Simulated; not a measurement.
# V2Se8P2, r2SCAN: a self-consistent calculation at fixed positions

Program: an electronic-structure code (development build), plane waves with its own PAW datasets. The cell is a known structure type with other elements put in, then strained and with its atoms displaced. It was generated, and needn't be a real material.

## Input

Lengths are in Å, energies in eV and positions fractional. Keys for the starting density, mixing and convergence are left out.

```yaml
crystal:
  lattice:
    - [5.884938, 0.009192, 0.162868]
    - [0.00929, 5.689619, -0.057394]
    - [0.262737, -0.091607, 9.622644]
  atoms:
    - { symbol: V, position: [0.494284, 0.004788, 0.495996] }
    - { symbol: Se, position: [0.1982, 0.25478, 0.129695] }
    - { symbol: Se, position: [0.797168, 0.737, 0.115759] }
    - { symbol: Se, position: [0.210323, 0.732937, 0.876887] }
    - { symbol: Se, position: [0.791159, 0.25899, 0.875002] }
    - { symbol: V, position: [0.986561, 0.99768, 0.008463] }
    - { symbol: Se, position: [0.736213, 0.797389, 0.631683] }
    - { symbol: Se, position: [0.254871, 0.193183, 0.633345] }
    - { symbol: Se, position: [0.74122, 0.206252, 0.369213] }
    - { symbol: Se, position: [0.265059, 0.809757, 0.369966] }
    - { symbol: P, position: [0.005227, 0.506065, 0.999168] }
    - { symbol: P, position: [0.998557, 0.998576, 0.502449] }
kpoints:
  mp_grid: { grid: [3, 3, 2], shift: [0.5, 0.5, 0.0] }
magnetization:
  spin_polarized: false
scf:
  occupations: { method: gaussian, width: 0.0108 }
  lower_state_search: "off"
hamiltonian:
  pseudopotentials: { kind: paw }
  xc: r2scan
basis:
  ecutwfc: 500
```

## Result

- Free energy: -51179.2181 eV per cell, -4264.9348 eV per atom (its zero depends on the PAW datasets)
- Energy extrapolated to zero smearing: -51179.2181 eV per cell
- Valence electrons: 164
- k-points at the start of the run: 10
- Spin: not polarised

Electrons near each atom are the smooth valence density's integral over a sphere (radii in Å: V 1.40, Se 1.40, P 1.39). The spheres may overlap, only waves up to 11 Å⁻¹ are summed, and the values aren't ionic charges.

| Atom | Electrons |
|---|---|
| V 1 | 13.07 |
| Se 2 | 15.19 |
| Se 3 | 15.55 |
| Se 4 | 15.31 |
| Se 5 | 15.15 |
| V 6 | 12.84 |
| Se 7 | 15.15 |
| Se 8 | 15.26 |
| Se 9 | 15.17 |
| Se 10 | 15.30 |
| P 11 | 5.39 |
| P 12 | 4.81 |

Long-wave Fourier components of the smooth valence density, as its integral over the cell times exp(-iG·r), in electrons:

| h k l | d, Å | Re | Im |
|---|---|---|---|
| 0 0 1 | 9.610 | 2.18 | -0.39 |
| 1 0 0 | 5.878 | 19.5 | 0.58 |
| 0 1 0 | 5.689 | 36.6 | -0.35 |
| 1 0 1 | 5.142 | 34.6 | 0.92 |
| 0 1 -1 | 4.938 | -19.8 | 2.64 |
| 1 0 -1 | 4.896 | 35.3 | 2.73 |
| 0 1 1 | 4.854 | -22.1 | 0.23 |
| 0 0 2 | 4.805 | 24.6 | -0.49 |
| 1 1 0 | 4.096 | -1.76 | -2.36 |
| 1 -1 0 | 4.080 | -2.41 | -0.35 |
| 1 -1 1 | 3.828 | 13.6 | 2.83 |
| 1 0 2 | 3.825 | 5.39 | -1.00 |
| 1 1 1 | 3.801 | 13.1 | 1.66 |
| 1 1 -1 | 3.736 | 15.4 | 4.41 |

This state isn't known to be the ground state.
